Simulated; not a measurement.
# W8Mg8, PBE: a self-consistent calculation at fixed positions

Program: an electronic-structure code (development build), plane waves with its own PAW datasets. The cell is a slab in vacuum. It was generated, and needn't be a real material.

## Input

Lengths are in Å, energies in eV and positions fractional. Keys for the starting density, mixing and convergence are left out.

```yaml
crystal:
  lattice:
    - [4.589482, 0.0, 0.0]
    - [-0.084195, 5.654734, 0.0]
    - [0.0, 0.0, 28.588024]
  atoms:
    - { symbol: W, position: [0.045502, 0.187492, 0.125822] }
    - { symbol: W, position: [0.059245, 0.219179, 0.297388] }
    - { symbol: W, position: [0.153157, 0.251741, 0.460617] }
    - { symbol: W, position: [0.183549, 0.245109, 0.632654] }
    - { symbol: W, position: [0.09997, 0.801528, 0.037368] }
    - { symbol: W, position: [0.068769, 0.804156, 0.222139] }
    - { symbol: W, position: [0.066972, 0.785068, 0.380146] }
    - { symbol: W, position: [0.230054, 0.806934, 0.559663] }
    - { symbol: Mg, position: [0.508886, 0.689739, 0.11776] }
    - { symbol: Mg, position: [0.666983, 0.663135, 0.303404] }
    - { symbol: Mg, position: [0.705236, 0.72025, 0.467922] }
    - { symbol: Mg, position: [0.672521, 0.749115, 0.644778] }
    - { symbol: Mg, position: [0.515353, 0.298826, 0.042451] }
    - { symbol: Mg, position: [0.516522, 0.328923, 0.206764] }
    - { symbol: Mg, position: [0.60323, 0.358004, 0.382181] }
    - { symbol: Mg, position: [0.688403, 0.348089, 0.552002] }
kpoints:
  mp_grid: { grid: [4, 3, 1], shift: [0.0, 0.5, 0.0] }
magnetization:
  spin_polarized: false
scf:
  occupations: { method: fermi_dirac }
  lower_state_search: "off"
hamiltonian:
  pseudopotentials: { kind: paw }
  xc: pbe
basis:
  ecutwfc: 420
```

## Result

- Free energy: -98423.7149 eV per cell, -6151.4822 eV per atom (its zero depends on the PAW datasets)
- Energy extrapolated to zero smearing: -98423.1889 eV per cell
- Valence electrons: 192
- k-points at the start of the run: 7
- Spin: not polarised

Electrons near each atom are the smooth valence density's integral over a sphere (radii in Å: W 1.40, Mg 1.40). The spheres may overlap, only waves up to 11 Å⁻¹ are summed, and the values aren't ionic charges.

| Atom | Electrons |
|---|---|
| W 1 | 11.74 |
| W 2 | 11.74 |
| W 3 | 11.73 |
| W 4 | 11.77 |
| W 5 | 11.80 |
| W 6 | 11.73 |
| W 7 | 11.77 |
| W 8 | 11.72 |
| Mg 9 | 8.66 |
| Mg 10 | 8.80 |
| Mg 11 | 8.69 |
| Mg 12 | 8.61 |
| Mg 13 | 8.65 |
| Mg 14 | 8.65 |
| Mg 15 | 8.75 |
| Mg 16 | 8.65 |

Long-wave Fourier components of the smooth valence density, as its integral over the cell times exp(-iG·r), in electrons:

| h k l | d, Å | Re | Im |
|---|---|---|---|
| 0 0 1 | 28.588 | -40.5 | -63.6 |
| 0 0 2 | 14.294 | 17.9 | -35.0 |
| 0 0 3 | 9.529 | 11.0 | -1.43 |
| 0 0 4 | 7.147 | -14.5 | -18.2 |
| 0 0 5 | 5.718 | 8.10 | -21.1 |
| 0 1 0 | 5.655 | -5.90 | 1.77 |
| 0 1 1 | 5.547 | 6.67 | 4.12 |
| 0 1 -1 | 5.547 | 7.12 | -3.41 |
| 0 1 2 | 5.258 | -3.31 | -3.59 |
| 0 1 -2 | 5.258 | 1.85 | 7.90 |
| 0 1 3 | 4.863 | -0.89 | 6.61 |
| 0 1 -3 | 4.863 | 0.47 | 3.66 |
| 0 0 6 | 4.765 | -1.46 | 0.52 |
| 1 0 0 | 4.589 | 13.3 | -12.2 |

This state isn't known to be the ground state.
